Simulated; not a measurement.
# Se2Ni3Pt, PBE: a self-consistent calculation at fixed positions

Program: an electronic-structure code (development build), plane waves with its own PAW datasets. The cell is a crystal's, with a point defect. It was generated, and needn't be a real material.

## Input

Lengths are in Å, energies in eV and positions fractional. Keys for the starting density, mixing and convergence are left out.

```yaml
crystal:
  lattice:
    - [4.445726, 0.000931, -0.000144]
    - [-0.049503, 4.444603, 0.000356]
    - [-0.050588, -0.050657, 4.444879]
  atoms:
    - { symbol: Se, position: [0.250638, 0.243017, 0.25911] }
    - { symbol: Se, position: [0.744003, 0.771577, 0.749806] }
    - { symbol: Ni, position: [0.505677, 0.241634, 0.746113] }
    - { symbol: Ni, position: [0.763599, 0.503044, 0.249829] }
    - { symbol: Ni, position: [0.252923, 0.770405, 0.493235] }
    - { symbol: Pt, position: [0.71431, 0.996357, 0.186119] }
kpoints:
  mp_grid: { grid: [4, 4, 4], shift: [0.0, 0.0, 0.0] }
magnetization:
  spin_polarized: false
scf:
  occupations: { method: fermi_dirac }
  lower_state_search: "off"
hamiltonian:
  pseudopotentials: { kind: paw }
  xc: pbe
basis:
  ecutwfc: 420
```

## Result

- Free energy: -40978.3242 eV per cell, -6829.7207 eV per atom (its zero depends on the PAW datasets)
- Energy extrapolated to zero smearing: -40978.2636 eV per cell
- Valence electrons: 104
- k-points at the start of the run: 36
- Spin: not polarised

Electrons near each atom are the smooth valence density's integral over a sphere (radii in Å: Se 1.40, Ni 1.38, Pt 1.40). The spheres may overlap, only waves up to 11 Å⁻¹ are summed, and the values aren't ionic charges.

| Atom | Electrons |
|---|---|
| Se 1 | 15.39 |
| Se 2 | 15.60 |
| Ni 3 | 17.82 |
| Ni 4 | 18.27 |
| Ni 5 | 17.71 |
| Pt 6 | 17.77 |

Long-wave Fourier components of the smooth valence density, as its integral over the cell times exp(-iG·r), in electrons:

| h k l | d, Å | Re | Im |
|---|---|---|---|
| 1 0 0 | 4.445 | -18.3 | 14.2 |
| 0 0 1 | 4.445 | -11.2 | -13.6 |
| 0 1 0 | 4.444 | 3.59 | 0.40 |
| 1 0 -1 | 3.161 | -1.10 | 32.0 |
| 0 1 -1 | 3.161 | 9.72 | -18.0 |
| 1 -1 0 | 3.160 | 3.80 | -16.8 |
| 1 1 0 | 3.126 | -12.8 | 9.52 |
| 0 1 1 | 3.125 | -4.48 | -7.44 |
| 1 0 1 | 3.125 | 0.31 | 5.69 |
| 1 1 -1 | 2.576 | 5.49 | 2.40 |
| 1 -1 -1 | 2.576 | 5.07 | 3.46 |
| 1 -1 1 | 2.575 | 17.3 | 7.10 |
| 1 1 1 | 2.538 | -30.7 | 7.64 |
| 2 0 0 | 2.223 | -35.3 | -2.34 |

This state isn't known to be the ground state.
